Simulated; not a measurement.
# YO6Cs2Nb, a composed functional: a self-consistent calculation at fixed positions

Program: an electronic-structure code (development build), plane waves with its own PAW datasets. The cell is a known structure type with other elements put in, at an estimated volume. It was generated, and needn't be a real material.

## Input

Lengths are in Å, energies in eV and positions fractional. Keys for the starting density, mixing and convergence are left out.

```yaml
crystal:
  lattice:
    - [0.0, 4.340708, 4.340708]
    - [4.340708, 0.0, 4.340708]
    - [4.340708, 4.340708, 0.0]
  atoms:
    - { symbol: "Y", position: [0.0, 0.0, 0.0] }
    - { symbol: O, position: [0.7335, 0.2665, 0.2665] }
    - { symbol: O, position: [0.2665, 0.7335, 0.2665] }
    - { symbol: O, position: [0.2665, 0.7335, 0.7335] }
    - { symbol: O, position: [0.7335, 0.2665, 0.7335] }
    - { symbol: O, position: [0.2665, 0.2665, 0.7335] }
    - { symbol: O, position: [0.7335, 0.7335, 0.2665] }
    - { symbol: Cs, position: [0.25, 0.25, 0.25] }
    - { symbol: Cs, position: [0.75, 0.75, 0.75] }
    - { symbol: Nb, position: [0.5, 0.5, 0.5] }
kpoints:
  mp_grid: { grid: [2, 2, 2], shift: [0, 0, 0] }
magnetization:
  spin_polarized: false
scf:
  occupations: { method: gaussian, width: 0.0316 }
hamiltonian:
  pseudopotentials: { kind: paw }
  xc: { exchange: pbe, correlation: pbe, exx: { coeff: 0.446 } }
basis:
  ecutwfc: 420
```

## Result

The hybrid ran on the mesh above. Its free energy and density were then corrected to a 4×4×4 mesh, by adding the change that a PBE run showed between the two meshes.

- Free energy: -23170.0909 eV per cell, -2317.0091 eV per atom (its zero depends on the PAW datasets)
- Valence electrons: 78
- k-points at the start of the run: 3
- Spin: not polarised

Electrons near each atom are the smooth valence density's integral over a sphere (radii in Å: Y 1.40, O 0.95, Cs 1.40, Nb 1.40). The spheres may overlap, only waves up to 11 Å⁻¹ are summed, and the values aren't ionic charges.

| Atom | Electrons |
|---|---|
| Y 1 | 8.81 |
| O 2 | 5.65 |
| O 3 | 5.65 |
| O 4 | 5.65 |
| O 5 | 5.65 |
| O 6 | 5.65 |
| O 7 | 5.65 |
| Cs 8 | 6.75 |
| Cs 9 | 6.75 |
| Nb 10 | 11.57 |

Long-wave Fourier components of the smooth valence density, as its integral over the cell times exp(-iG·r), in electrons:

| h k l | d, Å | Re | Im |
|---|---|---|---|
| 0 0 1 | 5.012 | -5.19 | 0.00 |
| 0 1 0 | 5.012 | -5.19 | 0.00 |
| 1 0 0 | 5.012 | -5.19 | 0.00 |
| 1 1 1 | 5.012 | -5.19 | 0.00 |
| 0 1 1 | 4.341 | 16.6 | 0.00 |
| 1 0 1 | 4.341 | 16.6 | 0.00 |
| 1 1 0 | 4.341 | 16.6 | 0.00 |
| 0 1 -1 | 3.069 | 9.43 | 0.00 |
| 1 0 -1 | 3.069 | 9.43 | 0.00 |
| 1 1 2 | 3.069 | 9.43 | 0.00 |
| 1 2 1 | 3.069 | 9.43 | 0.00 |
| 1 -1 0 | 3.069 | 9.43 | 0.00 |
| 2 1 1 | 3.069 | 9.43 | 0.00 |
| 0 1 2 | 2.618 | -0.28 | 0.00 |

This state isn't known to be the ground state.
